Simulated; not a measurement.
# GeBaGaH, a composed functional: a self-consistent calculation at fixed positions

Program: an electronic-structure code (development build), plane waves with its own PAW datasets. The cell is disordered. It was generated, and needn't be a real material.

## Input

Lengths are in Å, energies in eV and positions fractional. Keys for the starting density, mixing and convergence are left out.

```yaml
crystal:
  lattice:
    - [4.794409, 1.035428, 0.041748]
    - [0.636129, 4.783537, 1.024462]
    - [0.81863, -0.294489, 4.188626]
  atoms:
    - { symbol: Ge, position: [0.993247, 0.464209, 0.506505] }
    - { symbol: Ba, position: [0.512597, 0.549166, 0.066204] }
    - { symbol: Ga, position: [0.13711, 0.154272, 0.027774] }
    - { symbol: H, position: [0.914424, 0.889996, 0.311463] }
kpoints:
  mp_grid: { grid: [4, 4, 4], shift: [0.0, 0.0, 0.0] }
magnetization:
  spin_polarized: false
scf:
  occupations: { method: fermi_dirac, width: 0.0123 }
  lower_state_search: "off"
hamiltonian:
  pseudopotentials: { kind: paw }
  xc: { exchange: r2scan, correlation: pbesol }
basis:
  ecutwfc: 500
```

## Result

- Free energy: -14093.4599 eV per cell, -3523.3650 eV per atom (its zero depends on the PAW datasets)
- Energy extrapolated to zero smearing: -14093.4592 eV per cell
- Valence electrons: 38
- k-points at the start of the run: 36
- Spin: not polarised

Electrons near each atom are the smooth valence density's integral over a sphere (radii in Å: Ge 1.40, Ba 1.40, Ga 1.40, H 0.66). The spheres may overlap, only waves up to 11 Å⁻¹ are summed, and the values aren't ionic charges.

| Atom | Electrons |
|---|---|
| Ge 1 | 13.05 |
| Ba 2 | 7.49 |
| Ga 3 | 12.08 |
| H 4 | 0.56 |

Long-wave Fourier components of the smooth valence density, as its integral over the cell times exp(-iG·r), in electrons:

| h k l | d, Å | Re | Im |
|---|---|---|---|
| 0 1 0 | 4.625 | -10.4 | -9.30 |
| 1 0 0 | 4.583 | 13.6 | -6.89 |
| 0 0 1 | 4.182 | 3.67 | -4.31 |
| 1 1 0 | 3.926 | -8.40 | -14.0 |
| 1 0 1 | 3.324 | -8.88 | -7.10 |
| 0 1 1 | 3.285 | 11.3 | -4.76 |
| 1 1 1 | 3.219 | 9.07 | -9.56 |
| 0 1 -1 | 2.946 | 11.7 | -3.85 |
| 1 0 -1 | 2.898 | -6.04 | -7.17 |
| 1 -1 0 | 2.841 | 3.11 | 3.15 |
| 1 1 -1 | 2.603 | 9.60 | -5.67 |
| 1 2 0 | 2.386 | -1.78 | 3.24 |
| 1 -1 1 | 2.370 | 17.6 | -3.23 |
| 2 1 0 | 2.369 | -16.7 | -4.44 |

This state isn't known to be the ground state.
